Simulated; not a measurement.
# K4Zn2Cl8, r2SCAN: a self-consistent calculation at fixed positions

Program: an electronic-structure code (development build), plane waves with its own PAW datasets. The cell is a known structure type with other elements put in, at an estimated volume. It was generated, and needn't be a real material.

## Input

Lengths are in Å, energies in eV and positions fractional. Keys for the starting density, mixing and convergence are left out.

```yaml
crystal:
  lattice:
    - [6.896057, 0.0, 0.0]
    - [0.0, 7.096123, 0.0]
    - [-2.766483, 0.0, 8.187325]
  atoms:
    - { symbol: K, position: [0.7748, 0.245, 0.5726] }
    - { symbol: K, position: [0.2252, 0.745, 0.4274] }
    - { symbol: K, position: [0.7087, 0.245, 0.0467] }
    - { symbol: K, position: [0.2913, 0.745, 0.9533] }
    - { symbol: Zn, position: [0.2804, 0.2573, 0.205] }
    - { symbol: Zn, position: [0.7196, 0.7573, 0.795] }
    - { symbol: Cl, position: [0.1029, 0.2691, 0.9307] }
    - { symbol: Cl, position: [0.8971, 0.7691, 0.0693] }
    - { symbol: Cl, position: [0.0769, 0.2656, 0.3676] }
    - { symbol: Cl, position: [0.9231, 0.7656, 0.6324] }
    - { symbol: Cl, position: [0.4929, 0.99821, 0.2618] }
    - { symbol: Cl, position: [0.5071, 0.49821, 0.7382] }
    - { symbol: Cl, position: [0.5093, 0.5046, 0.2681] }
    - { symbol: Cl, position: [0.4907, 0.0046, 0.7319] }
kpoints:
  mp_grid: { grid: [3, 3, 3], shift: [0.5, 0.5, 0.5] }
magnetization:
  spin_polarized: false
scf:
  occupations: { method: fermi_dirac, width: 0.0424 }
  lower_state_search: "off"
hamiltonian:
  pseudopotentials: { kind: paw }
  xc: r2scan
basis:
  ecutwfc: 500
```

## Result

- Free energy: -21516.2158 eV per cell, -1536.8726 eV per atom (its zero depends on the PAW datasets)
- Energy extrapolated to zero smearing: -21516.2158 eV per cell
- Valence electrons: 116
- k-points at the start of the run: 10
- Spin: not polarised

Electrons near each atom are the smooth valence density's integral over a sphere (radii in Å: K 1.40, Zn 1.40, Cl 1.28). The spheres may overlap, only waves up to 11 Å⁻¹ are summed, and the values aren't ionic charges.

| Atom | Electrons |
|---|---|
| K 1 | 7.81 |
| K 2 | 7.81 |
| K 3 | 7.82 |
| K 4 | 7.82 |
| Zn 5 | 11.38 |
| Zn 6 | 11.38 |
| Cl 7 | 6.24 |
| Cl 8 | 6.24 |
| Cl 9 | 6.25 |
| Cl 10 | 6.25 |
| Cl 11 | 6.25 |
| Cl 12 | 6.25 |
| Cl 13 | 6.25 |
| Cl 14 | 6.25 |

Long-wave Fourier components of the smooth valence density, as its integral over the cell times exp(-iG·r), in electrons:

| h k l | d, Å | Re | Im |
|---|---|---|---|
| 0 0 1 | 8.187 | 7.81 | 0.00 |
| 1 0 0 | 6.533 | -9.53 | 0.00 |
| 1 0 -1 | 6.157 | 20.3 | 0.00 |
| 0 1 1 | 5.362 | -21.0 | 1.19 |
| 0 1 -1 | 5.362 | 21.0 | -1.19 |
| 1 1 0 | 4.806 | -4.73 | 1.90 |
| 1 -1 0 | 4.806 | 4.73 | 1.90 |
| 1 1 -1 | 4.651 | -9.07 | 0.54 |
| 1 -1 -1 | 4.651 | 9.07 | 0.54 |
| 1 0 1 | 4.458 | -24.1 | 0.00 |
| 1 0 -2 | 4.111 | 9.65 | 0.00 |
| 0 0 2 | 4.094 | -11.9 | 0.00 |
| 1 1 1 | 3.775 | -4.93 | 0.83 |
| 1 -1 1 | 3.775 | 4.93 | 0.83 |

This state isn't known to be the ground state.
